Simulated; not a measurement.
# Ga2F6, HSE06: a self-consistent calculation at fixed positions

Program: an electronic-structure code (development build), plane waves with its own PAW datasets. The cell is strained, with displaced atoms. It was generated, and needn't be a real material.

## Input

Lengths are in Å, energies in eV and positions fractional. Keys for the starting density, mixing and convergence are left out.

```yaml
crystal:
  lattice:
    - [5.085307, 0.004565, -0.01377]
    - [-2.5387, 4.371822, -0.011147]
    - [-2.553232, 1.437763, 4.359793]
  atoms:
    - { symbol: Ga, position: [0.026475, 0.002478, 0.00378] }
    - { symbol: Ga, position: [0.489196, 0.521818, 0.455908] }
    - { symbol: F, position: [0.184096, 0.669206, 0.260238] }
    - { symbol: F, position: [0.372655, 0.267896, 0.223252] }
    - { symbol: F, position: [0.723081, 0.868969, 0.202265] }
    - { symbol: F, position: [0.884302, 0.356612, 0.770385] }
    - { symbol: F, position: [0.661159, 0.759438, 0.771057] }
    - { symbol: F, position: [0.240188, 0.105552, 0.776428] }
kpoints:
  mp_grid: { grid: [3, 3, 3], shift: [0, 0, 0] }
magnetization:
  spin_polarized: false
scf:
  occupations: { method: fermi_dirac }
hamiltonian:
  pseudopotentials: { kind: paw }
  xc: hse06
basis:
  ecutwfc: 420
```

## Result

The hybrid ran on the mesh above. Its free energy and density were then corrected to a 4×4×4 mesh, by adding the change that a PBE run showed between the two meshes.

- Free energy: -12419.2424 eV per cell, -1552.4053 eV per atom (its zero depends on the PAW datasets)
- Valence electrons: 68
- k-points at the start of the run: 14
- Spin: not polarised

Electrons near each atom are the smooth valence density's integral over a sphere (radii in Å: Ga 1.40, F 0.96). The spheres may overlap, only waves up to 11 Å⁻¹ are summed, and the values aren't ionic charges.

| Atom | Electrons |
|---|---|
| Ga 1 | 13.88 |
| Ga 2 | 12.96 |
| F 3 | 6.89 |
| F 4 | 6.81 |
| F 5 | 6.79 |
| F 6 | 6.76 |
| F 7 | 6.79 |
| F 8 | 6.83 |

Long-wave Fourier components of the smooth valence density, as its integral over the cell times exp(-iG·r), in electrons:

| h k l | d, Å | Re | Im |
|---|---|---|---|
| 0 0 1 | 4.359 | 5.67 | -2.72 |
| 1 -1 -1 | 4.165 | 1.40 | -0.65 |
| 1 0 0 | 4.159 | -1.22 | -3.13 |
| 0 1 0 | 4.158 | 2.08 | 2.54 |
| 1 0 -1 | 3.665 | 25.2 | -6.22 |
| 1 -1 0 | 3.646 | 24.3 | 2.23 |
| 0 1 1 | 3.622 | 26.6 | 1.50 |
| 0 1 -1 | 2.629 | 12.3 | -4.59 |
| 1 -1 -2 | 2.623 | 10.9 | -1.92 |
| 1 0 1 | 2.613 | 9.08 | 6.28 |
| 2 -1 -1 | 2.543 | 1.86 | -1.23 |
| 1 1 0 | 2.531 | 5.00 | -3.00 |
| 1 -2 -1 | 2.528 | 1.75 | -1.18 |
| 1 0 -2 | 2.257 | -0.27 | 1.85 |

This state isn't known to be the ground state.
